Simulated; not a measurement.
# GdCo2B2, PBE +U: a self-consistent calculation at fixed positions

Program: an electronic-structure code (development build), plane waves with its own PAW datasets. The cell matches entry 1510994 of the Crystallography Open Database, at 0.969 times its volume per atom.

## Input

Lengths are in Å, energies in eV and positions fractional. Keys for the starting density, mixing and convergence are left out.

```yaml
crystal:
  lattice:
    - [-1.77164875, 1.77164875, 4.65051613]
    - [1.77164875, -1.77164875, 4.65051613]
    - [1.77164875, 1.77164875, -4.65051613]
  atoms:
    - { symbol: Gd, position: [0.0, 0.0, 0.0], spin: 7.0 }
    - { symbol: Co, position: [0.75, 0.25, 0.5], spin: 3.0 }
    - { symbol: Co, position: [0.25, 0.75, 0.5], spin: 3.0 }
    - { symbol: B, position: [0.375, 0.375, 0.0] }
    - { symbol: B, position: [0.625, 0.625, 0.0] }
kpoints:
  mp_grid: { grid: [5, 5, 7], shift: [0.5, 0.5, 0.0] }
magnetization:
  spin_polarized: true
scf:
  occupations: { method: fermi_dirac, width: 0.0566 }
hamiltonian:
  pseudopotentials: { kind: paw }
  xc: pbe
  hubbard:
    projectors: all-electron-ortho-atomic
    sites:
      - { species: Co, l: d, u_eff: 2.77 }
      - { species: Gd, l: f, u_eff: 2.34 }
basis:
  ecutwfc: 420
```

## Result

- Free energy: -19893.8958 eV per cell, -3978.7792 eV per atom (its zero depends on the PAW datasets)
- Energy extrapolated to zero smearing: -19893.8829 eV per cell
- Valence electrons: 58
- k-points at the start of the run: 54
- Spin: collinear
- Total spin moment of the cell: about 7.1 μB

Electrons near each atom are the smooth valence density's integral over a sphere (radii in Å: Gd 1.40, Co 1.39, B 1.15). The spheres may overlap, only waves up to 11 Å⁻¹ are summed, and the values aren't ionic charges. The spin moments are the program's own, from other spheres that don't overlap.

| Atom | Electrons | Spin moment, μB |
|---|---|---|
| Gd 1 | 15.85 | 6.98 |
| Co 2 | 17.33 | -0.04 |
| Co 3 | 17.33 | -0.04 |
| B 4 | 2.85 | 0.00 |
| B 5 | 2.85 | 0.00 |

Long-wave Fourier components of the smooth valence density, as its integral over the cell times exp(-iG·r), in electrons:

| h k l | d, Å | Re | Im |
|---|---|---|---|
| 1 1 -1 | 4.651 | -15.9 | 0.00 |
| 0 1 0 | 3.311 | 9.06 | 0.00 |
| 0 1 -1 | 3.311 | 9.06 | 0.00 |
| 1 0 0 | 3.311 | 9.06 | 0.00 |
| 1 0 -1 | 3.311 | 9.06 | 0.00 |
| 0 0 1 | 2.506 | -12.1 | 0.00 |
| 1 -1 0 | 2.506 | -12.1 | 0.00 |
| 2 1 -2 | 2.333 | 9.16 | 0.00 |
| 1 2 -2 | 2.333 | 9.16 | 0.00 |
| 1 2 -1 | 2.333 | 9.16 | 0.00 |
| 2 1 -1 | 2.333 | 9.16 | 0.00 |
| 2 2 -2 | 2.325 | 27.8 | 0.00 |
| 2 0 -1 | 2.206 | 28.2 | 0.00 |
| 0 2 -1 | 2.206 | 28.2 | 0.00 |

This state isn't known to be the ground state.
